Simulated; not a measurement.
# Sm2O2I2, PBE: a self-consistent calculation at fixed positions

Program: an electronic-structure code (development build), plane waves with its own PAW datasets. The cell is a known structure type with other elements put in, at an estimated volume. It was generated, and needn't be a real material.

## Input

Lengths are in Å, energies in eV and positions fractional. Keys for the starting density, mixing and convergence are left out.

```yaml
crystal:
  lattice:
    - [4.09376001, 0.0, 0.0]
    - [0.0, 4.09376001, 0.0]
    - [0.0, 0.0, 9.28641375]
  atoms:
    - { symbol: Sm, position: [0.0, 0.5, 0.13] }
    - { symbol: Sm, position: [0.5, 0.0, 0.87] }
    - { symbol: O, position: [0.0, 0.0, 0.0] }
    - { symbol: O, position: [0.5, 0.5, 0.0] }
    - { symbol: I, position: [0.0, 0.5, 0.67] }
    - { symbol: I, position: [0.5, 0.0, 0.33] }
kpoints:
  mp_grid: { grid: [5, 5, 2], shift: [0.0, 0.0, 0.5] }
magnetization:
  spin_polarized: false
scf:
  occupations: { method: fermi_dirac }
hamiltonian:
  pseudopotentials: { kind: paw }
  xc: pbe
basis:
  ecutwfc: 420
```

## Result

- Free energy: -32651.0189 eV per cell, -5441.8365 eV per atom (its zero depends on the PAW datasets)
- Energy extrapolated to zero smearing: -32650.2543 eV per cell
- Valence electrons: 78
- k-points at the start of the run: 6
- Spin: not polarised

Electrons near each atom are the smooth valence density's integral over a sphere (radii in Å: Sm 1.40, O 0.95, I 1.40). The spheres may overlap, only waves up to 11 Å⁻¹ are summed, and the values aren't ionic charges.

| Atom | Electrons |
|---|---|
| Sm 1 | 13.64 |
| Sm 2 | 13.64 |
| O 3 | 5.64 |
| O 4 | 5.64 |
| I 5 | 15.11 |
| I 6 | 15.11 |

Long-wave Fourier components of the smooth valence density, as its integral over the cell times exp(-iG·r), in electrons:

| h k l | d, Å | Re | Im |
|---|---|---|---|
| 0 0 1 | 9.286 | 16.5 | 0.00 |
| 0 0 2 | 4.643 | -4.92 | 0.00 |
| 0 1 1 | 3.746 | 0.00 | -5.94 |
| 0 1 -1 | 3.746 | 0.00 | 5.94 |
| 1 0 1 | 3.746 | 0.00 | 5.94 |
| 1 0 -1 | 3.746 | 0.00 | -5.94 |
| 0 0 3 | 3.095 | 16.2 | 0.00 |
| 0 1 2 | 3.071 | 0.00 | 35.1 |
| 0 1 -2 | 3.071 | 0.00 | -35.1 |
| 1 0 2 | 3.071 | 0.00 | -35.1 |
| 1 0 -2 | 3.071 | 0.00 | 35.1 |
| 1 1 0 | 2.895 | -27.4 | 0.00 |
| 1 -1 0 | 2.895 | -27.4 | 0.00 |
| 1 1 1 | 2.764 | 6.67 | 0.00 |

This state isn't known to be the ground state.
